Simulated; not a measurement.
# ScSiPd3, PBE: a self-consistent calculation at fixed positions

Program: an electronic-structure code (development build), plane waves with its own PAW datasets. The cell is a known structure type with other elements put in, at an estimated volume. It was generated, and needn't be a real material.

## Input

Lengths are in Å, energies in eV and positions fractional. Keys for the starting density, mixing and convergence are left out.

```yaml
crystal:
  lattice:
    - [4.13513, 0.0, 0.0]
    - [0.0, 4.13513, 0.0]
    - [0.0, 0.0, 4.13513]
  atoms:
    - { symbol: Sc, position: [0.0, 0.0, 0.0] }
    - { symbol: Si, position: [0.5, 0.5, 0.5] }
    - { symbol: Pd, position: [0.0, 0.5, 0.5] }
    - { symbol: Pd, position: [0.5, 0.0, 0.5] }
    - { symbol: Pd, position: [0.5, 0.5, 0.0] }
kpoints:
  mp_grid: { grid: [4, 4, 4], shift: [0.5, 0.5, 0.5] }
magnetization:
  spin_polarized: false
scf:
  occupations: { method: cold, width: 0.2172 }
  lower_state_search: "off"
hamiltonian:
  pseudopotentials: { kind: paw }
  xc: pbe
basis:
  ecutwfc: 420
```

## Result

- Free energy: -23689.1397 eV per cell, -4737.8279 eV per atom (its zero depends on the PAW datasets)
- Energy extrapolated to zero smearing: -23689.1347 eV per cell
- Valence electrons: 69
- k-points at the start of the run: 4
- Spin: not polarised

Electrons near each atom are the smooth valence density's integral over a sphere (radii in Å: Sc 1.40, Si 1.40, Pd 1.40). The spheres may overlap, only waves up to 11 Å⁻¹ are summed, and the values aren't ionic charges.

| Atom | Electrons |
|---|---|
| Sc 1 | 9.49 |
| Si 2 | 6.68 |
| Pd 3 | 17.97 |
| Pd 4 | 17.97 |
| Pd 5 | 17.97 |

Long-wave Fourier components of the smooth valence density, as its integral over the cell times exp(-iG·r), in electrons:

| h k l | d, Å | Re | Im |
|---|---|---|---|
| 0 0 1 | 4.135 | -8.39 | 0.00 |
| 0 1 0 | 4.135 | -8.39 | 0.00 |
| 1 0 0 | 4.135 | -8.39 | 0.00 |
| 0 1 1 | 2.924 | -4.26 | 0.00 |
| 0 1 -1 | 2.924 | -4.26 | 0.00 |
| 1 0 1 | 2.924 | -4.26 | 0.00 |
| 1 0 -1 | 2.924 | -4.26 | 0.00 |
| 1 1 0 | 2.924 | -4.26 | 0.00 |
| 1 -1 0 | 2.924 | -4.26 | 0.00 |
| 1 1 1 | 2.387 | 32.5 | 0.00 |
| 1 1 -1 | 2.387 | 32.5 | 0.00 |
| 1 -1 1 | 2.387 | 32.5 | 0.00 |
| 1 -1 -1 | 2.387 | 32.5 | 0.00 |
| 0 0 2 | 2.068 | 27.6 | 0.00 |

This state isn't known to be the ground state.
